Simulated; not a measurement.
# B4Nd2C4, r2SCAN: a self-consistent calculation at fixed positions

Program: an electronic-structure code (development build), plane waves with its own PAW datasets. The cell is a known structure type with other elements put in, at an estimated volume. It was generated, and needn't be a real material.

## Input

Lengths are in Å, energies in eV and positions fractional. Keys for the starting density, mixing and convergence are left out.

```yaml
crystal:
  lattice:
    - [5.454564, 0.0, 0.0]
    - [0.0, 5.454564, 0.0]
    - [0.0, 0.0, 3.557832]
  atoms:
    - { symbol: B, position: [0.3626, 0.8626, 0.5] }
    - { symbol: B, position: [0.1374, 0.3626, 0.5] }
    - { symbol: B, position: [0.6374, 0.1374, 0.5] }
    - { symbol: B, position: [0.8626, 0.6374, 0.5] }
    - { symbol: Nd, position: [0.0, 0.0, 0.0] }
    - { symbol: Nd, position: [0.5, 0.5, 0.0] }
    - { symbol: C, position: [0.1611, 0.6611, 0.5] }
    - { symbol: C, position: [0.3389, 0.1611, 0.5] }
    - { symbol: C, position: [0.8389, 0.3389, 0.5] }
    - { symbol: C, position: [0.6611, 0.8389, 0.5] }
kpoints:
  mp_grid: { grid: [4, 4, 5], shift: [0.0, 0.0, 0.5] }
magnetization:
  spin_polarized: false
scf:
  occupations: { method: methfessel_paxton, width: 0.0355 }
hamiltonian:
  pseudopotentials: { kind: paw }
  xc: r2scan
basis:
  ecutwfc: 500
```

## Result

- Free energy: -16322.7638 eV per cell, -1632.2764 eV per atom (its zero depends on the PAW datasets)
- Energy extrapolated to zero smearing: -16322.7643 eV per cell
- Valence electrons: 56
- k-points at the start of the run: 42 (the crystal's symmetry wasn't imposed)
- Spin: not polarised

Electrons near each atom are the smooth valence density's integral over a sphere (radii in Å: B 1.15, Nd 1.40, C 1.06). The spheres may overlap, only waves up to 11 Å⁻¹ are summed, and the values aren't ionic charges.

| Atom | Electrons |
|---|---|
| B 1 | 3.67 |
| B 2 | 3.68 |
| B 3 | 3.67 |
| B 4 | 3.68 |
| Nd 5 | 11.66 |
| Nd 6 | 11.66 |
| C 7 | 4.25 |
| C 8 | 4.25 |
| C 9 | 4.25 |
| C 10 | 4.25 |

Long-wave Fourier components of the smooth valence density, as its integral over the cell times exp(-iG·r), in electrons:

| h k l | d, Å | Re | Im |
|---|---|---|---|
| 1 1 0 | 3.857 | 10.7 | 0.00 |
| 1 -1 0 | 3.857 | 10.7 | 0.00 |
| 0 0 1 | 3.558 | -2.12 | 0.00 |
| 0 2 0 | 2.727 | 6.72 | 0.00 |
| 2 0 0 | 2.727 | 6.72 | 0.00 |
| 1 1 1 | 2.615 | 14.8 | 0.00 |
| 1 1 -1 | 2.615 | 14.8 | 0.00 |
| 1 -1 1 | 2.615 | 14.8 | 0.00 |
| 1 -1 -1 | 2.615 | 14.8 | 0.00 |
| 1 2 0 | 2.439 | -2.94 | 0.00 |
| 1 -2 0 | 2.439 | 2.93 | 0.00 |
| 2 1 0 | 2.439 | 2.94 | 0.00 |
| 2 -1 0 | 2.439 | -2.93 | 0.00 |
| 0 2 1 | 2.164 | 10.7 | 0.00 |

This state isn't known to be the ground state.
